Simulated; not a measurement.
# CH3, HSE06: a self-consistent calculation at fixed positions

Program: an electronic-structure code (development build), plane waves with its own PAW datasets. The system is an isolated atom, molecule or cluster in a periodic box.

## Input

Lengths are in Å, energies in eV and positions fractional. Keys for the starting density, mixing and convergence are left out.

```yaml
crystal:
  lattice:
    - [8.865923, 0.0, 0.0]
    - [0.0, 9.05002, 0.0]
    - [0.0, 0.0, 9.418127]
  atoms:
    - { symbol: C, position: [0.527663677, 0.501257391, 0.496639323], spin: 1.0 }
    - { symbol: H, position: [0.484315583, 0.560284545, 0.586325777] }
    - { symbol: H, position: [0.54993285, 0.576420085, 0.413674223] }
    - { symbol: H, position: [0.45006715, 0.423579915, 0.463553596] }
kpoints:
  mp_grid: { grid: [1, 1, 1], shift: [0, 0, 0] }
magnetization:
  spin_polarized: true
scf:
  occupations: { method: fermi_dirac }
hamiltonian:
  pseudopotentials: { kind: paw }
  xc: hse06
basis:
  ecutwfc: 420
```

## Result

- Free energy: -297.1443 eV per cell, -74.2861 eV per atom (its zero depends on the PAW datasets)
- Valence electrons: 7
- k-points at the start of the run: 1
- Spin: collinear
- Total spin moment of the cell: about 1.0 μB

Electrons near each atom are the smooth valence density's integral over a sphere (radii in Å: C 1.06, H 0.66). The spheres may overlap, only waves up to 11 Å⁻¹ are summed, and the values aren't ionic charges. The spin moments are the program's own, from other spheres that don't overlap.

| Atom | Electrons | Spin moment, μB |
|---|---|---|
| C 1 | 4.31 | 0.16 |
| H 2 | 0.90 | 0.00 |
| H 3 | 0.92 | 0.00 |
| H 4 | 0.95 | 0.00 |

Long-wave Fourier components of the smooth valence density, as its integral over the cell times exp(-iG·r), in electrons:

| h k l | d, Å | Re | Im |
|---|---|---|---|
| 0 0 1 | 9.418 | -6.36 | -0.28 |
| 0 1 0 | 9.050 | -6.35 | 0.35 |
| 1 0 0 | 8.866 | -6.43 | 0.62 |
| 0 1 1 | 6.526 | 5.74 | -0.03 |
| 0 1 -1 | 6.526 | 5.83 | -0.48 |
| 1 0 1 | 6.455 | 5.98 | -0.32 |
| 1 0 -1 | 6.455 | 5.73 | -0.79 |
| 1 1 0 | 6.333 | 5.64 | -0.91 |
| 1 -1 0 | 6.333 | 6.05 | -0.24 |
| 1 1 1 | 5.255 | -5.21 | 0.66 |
| 1 1 -1 | 5.255 | -5.09 | 0.86 |
| 1 -1 1 | 5.255 | -5.67 | -0.01 |
| 1 -1 -1 | 5.255 | -5.36 | 0.56 |
| 0 0 2 | 4.709 | 4.79 | 0.48 |

This state isn't known to be the ground state.
